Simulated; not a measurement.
# Tl2Au6Rb4, r2SCAN: a self-consistent calculation at fixed positions

Program: an electronic-structure code (development build), plane waves with its own PAW datasets. The cell matches entry 4302645 of the Crystallography Open Database, at 0.992 times its volume per atom.

## Input

Lengths are in Å, energies in eV and positions fractional. Keys for the starting density, mixing and convergence are left out.

```yaml
crystal:
  lattice:
    - [5.643466, 0.0, 0.0]
    - [0.0, 6.722182, 0.0]
    - [0.0, 0.0, 9.018717]
  atoms:
    - { symbol: Tl, position: [0.25, 0.5, 0.57444] }
    - { symbol: Tl, position: [0.75, 0.5, 0.42556] }
    - { symbol: Au, position: [0.25, 0.20949, 0.78478] }
    - { symbol: Au, position: [0.25, 0.79051, 0.78478] }
    - { symbol: Au, position: [0.75, 0.79051, 0.21522] }
    - { symbol: Au, position: [0.75, 0.20949, 0.21522] }
    - { symbol: Au, position: [0.0, 0.0, 0.0] }
    - { symbol: Au, position: [0.5, 0.0, 0.0] }
    - { symbol: Rb, position: [0.25, 0.0, 0.3741] }
    - { symbol: Rb, position: [0.75, 0.0, 0.6259] }
    - { symbol: Rb, position: [0.25, 0.5, 0.1328] }
    - { symbol: Rb, position: [0.75, 0.5, 0.8672] }
kpoints:
  mp_grid: { grid: [3, 3, 2], shift: [0.5, 0.0, 0.5] }
magnetization:
  spin_polarized: false
scf:
  occupations: { method: fermi_dirac, width: 0.0727 }
  lower_state_search: "off"
hamiltonian:
  pseudopotentials: { kind: paw }
  xc: r2scan
basis:
  ecutwfc: 500
```

## Result

- Free energy: -115014.0671 eV per cell, -9584.5056 eV per atom (its zero depends on the PAW datasets)
- Energy extrapolated to zero smearing: -115014.0584 eV per cell
- Valence electrons: 176
- k-points at the start of the run: 4
- Spin: not polarised

Electrons near each atom are the smooth valence density's integral over a sphere (radii in Å: Tl 1.40, Au 1.40, Rb 1.40). The spheres may overlap, only waves up to 11 Å⁻¹ are summed, and the values aren't ionic charges.

| Atom | Electrons |
|---|---|
| Tl 1 | 11.36 |
| Tl 2 | 11.36 |
| Au 3 | 17.90 |
| Au 4 | 17.90 |
| Au 5 | 17.90 |
| Au 6 | 17.90 |
| Au 7 | 17.89 |
| Au 8 | 17.89 |
| Rb 9 | 7.47 |
| Rb 10 | 7.47 |
| Rb 11 | 7.47 |
| Rb 12 | 7.47 |

Long-wave Fourier components of the smooth valence density, as its integral over the cell times exp(-iG·r), in electrons:

| h k l | d, Å | Re | Im |
|---|---|---|---|
| 0 0 1 | 9.019 | 29.6 | 0.00 |
| 0 1 0 | 6.722 | 29.0 | 0.00 |
| 0 1 1 | 5.390 | 36.3 | 0.00 |
| 0 1 -1 | 5.390 | 36.3 | 0.00 |
| 1 0 1 | 4.784 | 51.7 | 0.00 |
| 1 0 -1 | 4.784 | -51.7 | 0.00 |
| 0 0 2 | 4.509 | -14.8 | 0.00 |
| 1 1 1 | 3.898 | 6.27 | 0.00 |
| 1 1 -1 | 3.898 | -6.27 | 0.00 |
| 1 -1 1 | 3.898 | 6.27 | 0.00 |
| 1 -1 -1 | 3.898 | -6.27 | 0.00 |
| 0 1 2 | 3.745 | 5.88 | 0.00 |
| 0 1 -2 | 3.745 | 5.88 | 0.00 |
| 1 0 2 | 3.523 | 9.39 | 0.00 |

This state isn't known to be the ground state.
